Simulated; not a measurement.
# Pb8O8Lu, PBEsol: a self-consistent calculation at fixed positions

Program: an electronic-structure code (development build), plane waves with its own PAW datasets. The system is an isolated atom, molecule or cluster in a periodic box.

## Input

Lengths are in Å, energies in eV and positions fractional. Keys for the starting density, mixing and convergence are left out.

```yaml
crystal:
  lattice:
    - [17.432201, 0.0, 0.0]
    - [0.0, 16.0679, 0.0]
    - [0.0, 0.0, 17.590783]
  atoms:
    - { symbol: Pb, position: [0.555436564, 0.460462218, 0.688742353] }
    - { symbol: Pb, position: [0.314089184, 0.468102681, 0.568396246] }
    - { symbol: Pb, position: [0.629485093, 0.340758012, 0.527035823] }
    - { symbol: O, position: [0.538217499, 0.402495423, 0.578522276] }
    - { symbol: Pb, position: [0.391730991, 0.349482039, 0.407524212] }
    - { symbol: O, position: [0.409954641, 0.406277919, 0.517665099] }
    - { symbol: Pb, position: [0.607652543, 0.655976081, 0.59192371] }
    - { symbol: O, position: [0.525052461, 0.55653257, 0.61322298] }
    - { symbol: Pb, position: [0.364085038, 0.659241988, 0.471372333] }
    - { symbol: O, position: [0.395024174, 0.564129227, 0.548909059] }
    - { symbol: Pb, position: [0.685910816, 0.533861308, 0.433429969] }
    - { symbol: O, position: [0.593152401, 0.594395962, 0.488191928] }
    - { symbol: O, position: [0.601892864, 0.440821314, 0.453909215] }
    - { symbol: Lu, position: [0.500085657, 0.504138684, 0.501127826] }
    - { symbol: Pb, position: [0.441614255, 0.544328794, 0.311257647] }
    - { symbol: O, position: [0.465464389, 0.602868351, 0.425255511] }
    - { symbol: O, position: [0.469626038, 0.442848151, 0.388699498] }
kpoints:
  mp_grid: { grid: [1, 1, 1], shift: [0.0, 0.0, 0.0] }
magnetization:
  spin_polarized: false
scf:
  occupations: { method: methfessel_paxton, width: 0.1596 }
  lower_state_search: "off"
hamiltonian:
  pseudopotentials: { kind: paw }
  xc: pbesol
basis:
  ecutwfc: 420
```

## Result

- Free energy: -113130.1768 eV per cell, -6654.7163 eV per atom (its zero depends on the PAW datasets)
- Energy extrapolated to zero smearing: -113130.1663 eV per cell
- Valence electrons: 185
- k-points at the start of the run: 1
- Spin: not polarised

Electrons near each atom are the smooth valence density's integral over a sphere (radii in Å: Pb 1.40, O 0.95, Lu 1.40). The spheres may overlap, only waves up to 11 Å⁻¹ are summed, and the values aren't ionic charges.

| Atom | Electrons |
|---|---|
| Pb 1 | 12.06 |
| Pb 2 | 12.07 |
| Pb 3 | 12.12 |
| O 4 | 5.66 |
| Pb 5 | 12.11 |
| O 6 | 5.64 |
| Pb 7 | 12.06 |
| O 8 | 5.66 |
| Pb 9 | 12.08 |
| O 10 | 5.67 |
| Pb 11 | 12.08 |
| O 12 | 5.69 |
| O 13 | 5.67 |
| Lu 14 | 23.38 |
| Pb 15 | 11.98 |
| O 16 | 5.63 |
| O 17 | 5.66 |

Long-wave Fourier components of the smooth valence density, as its integral over the cell times exp(-iG·r), in electrons:

| h k l | d, Å | Re | Im |
|---|---|---|---|
| 0 0 1 | 17.591 | -153 | 0.65 |
| 1 0 0 | 17.432 | -143 | -0.72 |
| 0 1 0 | 16.068 | -150 | 1.80 |
| 1 0 1 | 12.382 | 105 | -0.29 |
| 1 0 -1 | 12.382 | 128 | 1.13 |
| 0 1 1 | 11.864 | 122 | -2.07 |
| 0 1 -1 | 11.864 | 121 | -0.90 |
| 1 1 0 | 11.815 | 118 | -0.51 |
| 1 -1 0 | 11.815 | 117 | 1.88 |
| 1 1 1 | 9.808 | -89.7 | 0.92 |
| 1 1 -1 | 9.808 | -100 | 0.15 |
| 1 -1 1 | 9.808 | -87.3 | -0.47 |
| 1 -1 -1 | 9.808 | -98.3 | -2.22 |
| 0 0 2 | 8.795 | 86.3 | -1.02 |

This state isn't known to be the ground state.
